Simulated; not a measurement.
# Yb2Sn2Ni4, a composed functional +U: a self-consistent calculation at fixed positions

Program: an electronic-structure code (development build), plane waves with its own PAW datasets. The cell is a crystal's, with a point defect. It was generated, and needn't be a real material.

## Input

Lengths are in Å, energies in eV and positions fractional. Keys for the starting density, mixing and convergence are left out.

```yaml
crystal:
  lattice:
    - [-6.227527, 3.100801, 3.080878]
    - [3.111864, -0.008769, 3.085847]
    - [3.10784, 3.093699, -0.004745]
  atoms:
    - { symbol: Yb, position: [0.994474, 0.996662, 0.002093] }
    - { symbol: Sn, position: [0.504382, 0.510277, 0.499476] }
    - { symbol: Yb, position: [0.254862, 0.734887, 0.754714] }
    - { symbol: Sn, position: [0.755084, 0.255048, 0.235147] }
    - { symbol: Ni, position: [0.117018, 0.366006, 0.381908] }
    - { symbol: Ni, position: [0.627962, 0.873508, 0.884275] }
    - { symbol: Ni, position: [0.37794, 0.11168, 0.137806] }
    - { symbol: Ni, position: [0.879184, 0.625987, 0.637649] }
kpoints:
  mp_grid: { grid: [3, 5, 5], shift: [0.0, 0.0, 0.5] }
magnetization:
  spin_polarized: false
scf:
  occupations: { method: fermi_dirac }
hamiltonian:
  pseudopotentials: { kind: paw }
  xc: { exchange: { b88: 0.34, rpw86: 0.66 }, correlation: lyp }
  hubbard:
    projectors: all-electron-ortho-atomic
    sites:
      - { species: Ni, l: d, u_eff: 5.1 }
      - { species: Yb, l: f, u_eff: 4.01 }
basis:
  ecutwfc: 420
```

## Result

- Free energy: -63235.4304 eV per cell, -7904.4288 eV per atom (its zero depends on the PAW datasets)
- Energy extrapolated to zero smearing: -63235.3794 eV per cell
- Valence electrons: 148
- k-points at the start of the run: 38
- Spin: not polarised

Electrons near each atom are the smooth valence density's integral over a sphere (radii in Å: Yb 1.40, Sn 1.40, Ni 1.38). The spheres may overlap, only waves up to 11 Å⁻¹ are summed, and the values aren't ionic charges.

| Atom | Electrons |
|---|---|
| Yb 1 | 22.48 |
| Sn 2 | 12.42 |
| Yb 3 | 22.44 |
| Sn 4 | 12.47 |
| Ni 5 | 17.97 |
| Ni 6 | 17.98 |
| Ni 7 | 17.97 |
| Ni 8 | 18.01 |

Eigenvalues of the Hubbard occupation matrices (for one spin):

- Yb 1 4f: 0.98 0.99 0.99 0.99 0.99 0.99 0.99
- Yb 3 4f: 0.98 0.98 0.99 0.99 0.99 0.99 0.99
- Ni 5 3d: 0.88 0.88 0.90 0.94 0.94
- Ni 6 3d: 0.88 0.88 0.94 0.95 0.95
- Ni 7 3d: 0.90 0.92 0.92 0.92 0.93
- Ni 8 3d: 0.90 0.92 0.92 0.92 0.93

Long-wave Fourier components of the smooth valence density, as its integral over the cell times exp(-iG·r), in electrons:

| h k l | d, Å | Re | Im |
|---|---|---|---|
| 1 0 0 | 7.154 | 10.3 | -7.83 |
| 1 -1 -1 | 3.745 | 8.99 | 8.07 |
| 0 0 1 | 3.737 | 10.5 | 8.47 |
| 0 1 0 | 3.730 | 8.28 | 10.3 |
| 1 -1 0 | 3.584 | -1.17 | 2.94 |
| 1 0 -1 | 3.578 | -0.21 | 1.74 |
| 2 0 0 | 3.577 | 2.27 | 2.60 |
| 0 1 1 | 3.571 | -0.65 | -2.15 |
| 2 -1 -1 | 3.112 | -5.61 | -3.39 |
| 1 0 1 | 3.098 | -5.34 | 3.52 |
| 1 1 0 | 3.086 | -5.50 | -1.11 |
| 2 -1 0 | 2.853 | 10.3 | 10.2 |
| 2 0 -1 | 2.844 | 6.01 | 10.9 |
| 1 1 1 | 2.833 | 5.64 | 9.92 |

This state isn't known to be the ground state.
